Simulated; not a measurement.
# CdCrF6, PBEsol: a self-consistent calculation at fixed positions

Program: an electronic-structure code (development build), plane waves with its own PAW datasets. The cell is strained, with displaced atoms. It was generated, and needn't be a real material.

## Input

Lengths are in Å, energies in eV and positions fractional. Keys for the starting density, mixing and convergence are left out.

```yaml
crystal:
  lattice:
    - [2.567509, 4.465051, -0.030192]
    - [-2.691128, 4.536423, -0.006125]
    - [0.019239, -3.01963, 4.785705]
  atoms:
    - { symbol: Cd, position: [0.490187, 0.502931, 0.49441], spin: 0.0 }
    - { symbol: Cr, position: [0.978245, 0.998004, 0.983019], spin: 3.0 }
    - { symbol: F, position: [0.178888, 0.679735, 0.7614], spin: 0.0 }
    - { symbol: F, position: [0.908972, 0.240386, 0.789039], spin: 0.0 }
    - { symbol: F, position: [0.605174, 0.929438, 0.739434], spin: 0.0 }
    - { symbol: F, position: [0.785777, 0.346242, 0.206666], spin: 0.0 }
    - { symbol: F, position: [0.067253, 0.787927, 0.237706], spin: 0.0 }
    - { symbol: F, position: [0.387549, 0.097954, 0.255152], spin: 0.0 }
kpoints:
  mp_grid: { grid: [4, 4, 4], shift: [0.0, 0.0, 0.5] }
magnetization:
  spin_polarized: true
scf:
  occupations: { method: fermi_dirac }
hamiltonian:
  pseudopotentials: { kind: paw }
  xc: pbesol
basis:
  ecutwfc: 420
```

## Result

- Free energy: -16337.3629 eV per cell, -2042.1704 eV per atom (its zero depends on the PAW datasets)
- Energy extrapolated to zero smearing: -16337.2873 eV per cell
- Valence electrons: 76
- k-points at the start of the run: 32
- Spin: collinear
- Total spin moment of the cell: about 2.0 μB

Electrons near each atom are the smooth valence density's integral over a sphere (radii in Å: Cd 1.40, Cr 1.40, F 0.96). The spheres may overlap, only waves up to 11 Å⁻¹ are summed, and the values aren't ionic charges. The spin moments are the program's own, from other spheres that don't overlap.

| Atom | Electrons | Spin moment, μB |
|---|---|---|
| Cd 1 | 18.58 | 0.00 |
| Cr 2 | 14.81 | 1.54 |
| F 3 | 6.72 | 0.01 |
| F 4 | 6.68 | 0.01 |
| F 5 | 6.67 | 0.01 |
| F 6 | 6.69 | 0.00 |
| F 7 | 6.65 | 0.00 |
| F 8 | 6.66 | -0.01 |

Long-wave Fourier components of the smooth valence density, as its integral over the cell times exp(-iG·r), in electrons:

| h k l | d, Å | Re | Im |
|---|---|---|---|
| 0 0 1 | 4.773 | -1.71 | 0.56 |
| 0 1 0 | 4.380 | 1.36 | -0.19 |
| 1 1 -1 | 4.303 | -0.58 | -1.27 |
| 1 0 0 | 4.266 | 0.16 | 1.54 |
| 0 1 -1 | 3.860 | 28.7 | -3.98 |
| 1 0 -1 | 3.822 | 30.4 | 1.81 |
| 1 1 0 | 3.796 | 28.5 | 3.08 |
| 0 1 1 | 2.829 | 16.3 | -0.34 |
| 1 1 -2 | 2.813 | 19.4 | -2.59 |
| 1 0 1 | 2.782 | 21.5 | 5.29 |
| 1 2 -1 | 2.636 | 9.37 | 0.98 |
| 1 -1 0 | 2.628 | 3.94 | -0.82 |
| 2 1 -1 | 2.575 | 7.89 | 2.32 |
| 1 0 -2 | 2.427 | -9.19 | -1.60 |

This state isn't known to be the ground state.
